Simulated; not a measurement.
# F2O2KAm, LDA: a self-consistent calculation at fixed positions

Program: an electronic-structure code (development build), plane waves with its own PAW datasets. The cell matches entry 4124620 of the Crystallography Open Database, at 1.031 times its volume per atom.

## Input

Lengths are in Å, energies in eV and positions fractional. Keys for the starting density, mixing and convergence are left out.

```yaml
crystal:
  lattice:
    - [6.84889609, 0.0, 0.0]
    - [5.52325084, 4.04981893, 0.0]
    - [5.52325084, 1.80794694, 3.62386406]
  atoms:
    - { symbol: F, position: [0.356, 0.356, 0.356] }
    - { symbol: F, position: [0.644, 0.644, 0.644] }
    - { symbol: O, position: [0.102, 0.102, 0.102] }
    - { symbol: O, position: [0.898, 0.898, 0.898] }
    - { symbol: K, position: [0.5, 0.5, 0.5] }
    - { symbol: Am, position: [0.0, 0.0, 0.0] }
kpoints:
  mp_grid: { grid: [5, 5, 5], shift: [0.5, 0.5, 0.5] }
magnetization:
  spin_polarized: false
scf:
  occupations: { method: fermi_dirac }
  lower_state_search: "off"
hamiltonian:
  pseudopotentials: { kind: paw }
  xc: lda
basis:
  ecutwfc: 420
```

## Result

- Free energy: -19409.5440 eV per cell, -3234.9240 eV per atom (its zero depends on the PAW datasets)
- Energy extrapolated to zero smearing: -19409.2810 eV per cell
- Valence electrons: 52
- k-points at the start of the run: 19
- Spin: not polarised

Electrons near each atom are the smooth valence density's integral over a sphere (radii in Å: F 0.96, O 0.95, K 1.40, Am 1.40). The spheres may overlap, only waves up to 11 Å⁻¹ are summed, and the values aren't ionic charges.

| Atom | Electrons |
|---|---|
| F 1 | 6.66 |
| F 2 | 6.66 |
| O 3 | 5.57 |
| O 4 | 5.57 |
| K 5 | 7.85 |
| Am 6 | 14.70 |

Long-wave Fourier components of the smooth valence density, as the integral over the cell of the density times exp(-iG·r), in electrons:

| h k l | d, Å | Re | Im |
|---|---|---|---|
| 1 1 1 | 6.392 | 14.6 | 0.00 |
| 1 0 0 | 3.624 | 4.90 | 0.00 |
| 0 0 1 | 3.624 | 4.90 | 0.00 |
| 0 1 0 | 3.624 | 4.90 | 0.00 |
| 0 1 1 | 3.444 | 15.5 | 0.00 |
| 1 0 1 | 3.444 | 15.5 | 0.00 |
| 1 1 0 | 3.444 | 15.5 | 0.00 |
| 2 2 2 | 3.196 | 14.7 | 0.00 |
| 1 1 2 | 2.924 | -3.71 | 0.00 |
| 1 2 1 | 2.924 | -3.71 | 0.00 |
| 2 1 1 | 2.924 | -3.71 | 0.00 |
| 1 2 2 | 2.659 | -3.33 | 0.00 |
| 2 1 2 | 2.659 | -3.33 | 0.00 |
| 2 2 1 | 2.659 | -3.33 | 0.00 |

This state isn't known to be the ground state.
